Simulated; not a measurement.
# Zn3Pr3, PBE: a self-consistent calculation at fixed positions

Program: an electronic-structure code (development build), plane waves with its own PAW datasets. The cell is a slab in vacuum. It was generated, and needn't be a real material.

## Input

Lengths are in Å, energies in eV and positions fractional. Keys for the starting density, mixing and convergence are left out.

```yaml
crystal:
  lattice:
    - [3.753719, 0.0, 0.0]
    - [-0.002557, 5.294152, 0.0]
    - [0.0, 0.0, 22.45027152]
  atoms:
    - { symbol: Zn, position: [0.380887, 0.735281, 0.37861458] }
    - { symbol: Zn, position: [0.570551, 0.291435, 0.5105631] }
    - { symbol: Zn, position: [0.522169, 0.746792, 0.62138543] }
    - { symbol: Pr, position: [0.999802, 0.290825, 0.39204109] }
    - { symbol: Pr, position: [0.017667, 0.728404, 0.50292372] }
    - { symbol: Pr, position: [0.953199, 0.306248, 0.61919027] }
kpoints:
  mp_grid: { grid: [5, 4, 1], shift: [0.0, 0.5, 0.0] }
magnetization:
  spin_polarized: true
scf:
  occupations: { method: fermi_dirac }
hamiltonian:
  pseudopotentials: { kind: paw }
  xc: pbe
efield:
  axis: 3
  dipole_correction: true
  amplitude: -0.165
basis:
  ecutwfc: 420
```

## Result

- Free energy: -30759.6751 eV per cell, -5126.6125 eV per atom (its zero depends on the PAW datasets)
- Energy extrapolated to zero smearing: -30759.3502 eV per cell
- Valence electrons: 75
- k-points at the start of the run: 10
- Spin: collinear
- Total spin moment of the cell: about 8.1 μB

Electrons near each atom are the smooth valence density's integral over a sphere (radii in Å: Zn 1.40, Pr 1.40). The spheres may overlap, only waves up to 11 Å⁻¹ are summed, and the values aren't ionic charges. The spin moments are the program's own, from other spheres that don't overlap.

| Atom | Electrons | Spin moment, μB |
|---|---|---|
| Zn 1 | 11.12 | 0.04 |
| Zn 2 | 11.27 | 0.02 |
| Zn 3 | 11.12 | 0.03 |
| Pr 4 | 10.47 | 2.31 |
| Pr 5 | 10.48 | 2.23 |
| Pr 6 | 10.47 | 2.29 |

Long-wave Fourier components of the smooth valence density, as its integral over the cell times exp(-iG·r), in electrons:

| h k l | d, Å | Re | Im |
|---|---|---|---|
| 0 0 1 | 22.450 | -61.2 | 1.74 |
| 0 0 2 | 11.225 | 28.2 | -2.26 |
| 0 0 3 | 7.483 | 4.44 | 1.58 |
| 0 0 4 | 5.613 | -19.9 | -0.85 |
| 0 1 0 | 5.294 | -11.1 | 2.34 |
| 0 1 1 | 5.153 | 9.93 | -1.21 |
| 0 1 -1 | 5.153 | 8.43 | -0.43 |
| 0 1 2 | 4.788 | -5.56 | -2.24 |
| 0 1 -2 | 4.788 | -3.82 | -3.28 |
| 0 0 5 | 4.490 | 13.3 | 1.29 |
| 0 1 3 | 4.322 | 0.53 | 5.64 |
| 0 1 -3 | 4.322 | -0.18 | 6.43 |
| 0 1 4 | 3.851 | 2.13 | -6.55 |
| 0 1 -4 | 3.851 | 1.95 | -7.04 |

This state isn't known to be the ground state. An open f shell has many self-consistent states, and a run often ends in a higher one.
